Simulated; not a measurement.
# Co6Al2Fe, r2SCAN: a self-consistent calculation at fixed positions

Program: an electronic-structure code (development build), plane waves with its own PAW datasets. The cell is a known structure type with other elements put in, at an estimated volume. It was generated, and needn't be a real material.

## Input

Lengths are in Å, energies in eV and positions fractional. Keys for the starting density, mixing and convergence are left out.

```yaml
crystal:
  lattice:
    - [7.20378062, 0.0, 0.0]
    - [-3.60189081, 6.23865954, 0.0]
    - [0.0, 0.0, 3.05615195]
  atoms:
    - { symbol: Co, position: [0.2531, 0.0, 0.5] }
    - { symbol: Co, position: [0.7469, 0.7469, 0.5] }
    - { symbol: Co, position: [0.0, 0.2531, 0.5] }
    - { symbol: Al, position: [0.3333, 0.6667, 0.5] }
    - { symbol: Al, position: [0.6667, 0.3333, 0.5] }
    - { symbol: Fe, position: [0.0, 0.0, 0.0] }
    - { symbol: Co, position: [0.6035, 0.0, 0.0] }
    - { symbol: Co, position: [0.3965, 0.3965, 0.0] }
    - { symbol: Co, position: [0.0, 0.6035, 0.0] }
kpoints:
  mp_grid: { grid: [3, 3, 6], shift: [0.0, 0.0, 0.0] }
magnetization:
  spin_polarized: false
scf:
  occupations: { method: fermi_dirac }
  lower_state_search: "off"
hamiltonian:
  pseudopotentials: { kind: paw }
  xc: r2scan
basis:
  ecutwfc: 500
```

## Result

- Free energy: -36347.4973 eV per cell, -4038.6108 eV per atom (its zero depends on the PAW datasets)
- Energy extrapolated to zero smearing: -36347.1292 eV per cell
- Valence electrons: 124
- k-points at the start of the run: 16
- Spin: not polarised

Electrons near each atom are the smooth valence density's integral over a sphere (radii in Å: Co 1.39, Al 1.40, Fe 1.40). The spheres may overlap, only waves up to 11 Å⁻¹ are summed, and the values aren't ionic charges.

| Atom | Electrons |
|---|---|
| Co 1 | 16.35 |
| Co 2 | 16.35 |
| Co 3 | 16.35 |
| Al 4 | 2.01 |
| Al 5 | 2.01 |
| Fe 6 | 15.79 |
| Co 7 | 16.25 |
| Co 8 | 16.25 |
| Co 9 | 16.25 |

Long-wave Fourier components of the smooth valence density, as its integral over the cell times exp(-iG·r), in electrons:

| h k l | d, Å | Re | Im |
|---|---|---|---|
| 0 1 0 | 6.239 | 18.4 | 0.00 |
| 1 0 0 | 6.239 | 18.4 | 0.00 |
| 1 -1 0 | 6.239 | 18.4 | 0.00 |
| 1 1 0 | 3.602 | -18.0 | 1.89 |
| 1 -2 0 | 3.602 | -18.0 | 1.89 |
| 2 -1 0 | 3.602 | -18.0 | -1.89 |
| 0 2 0 | 3.119 | 18.0 | 0.00 |
| 2 0 0 | 3.119 | 18.0 | 0.00 |
| 2 -2 0 | 3.119 | 18.0 | 0.00 |
| 0 0 1 | 3.056 | 10.5 | 0.00 |
| 0 1 1 | 2.744 | -7.57 | 0.00 |
| 0 1 -1 | 2.744 | -7.57 | 0.00 |
| 1 0 1 | 2.744 | -7.57 | 0.00 |
| 1 0 -1 | 2.744 | -7.57 | 0.00 |

This state isn't known to be the ground state.
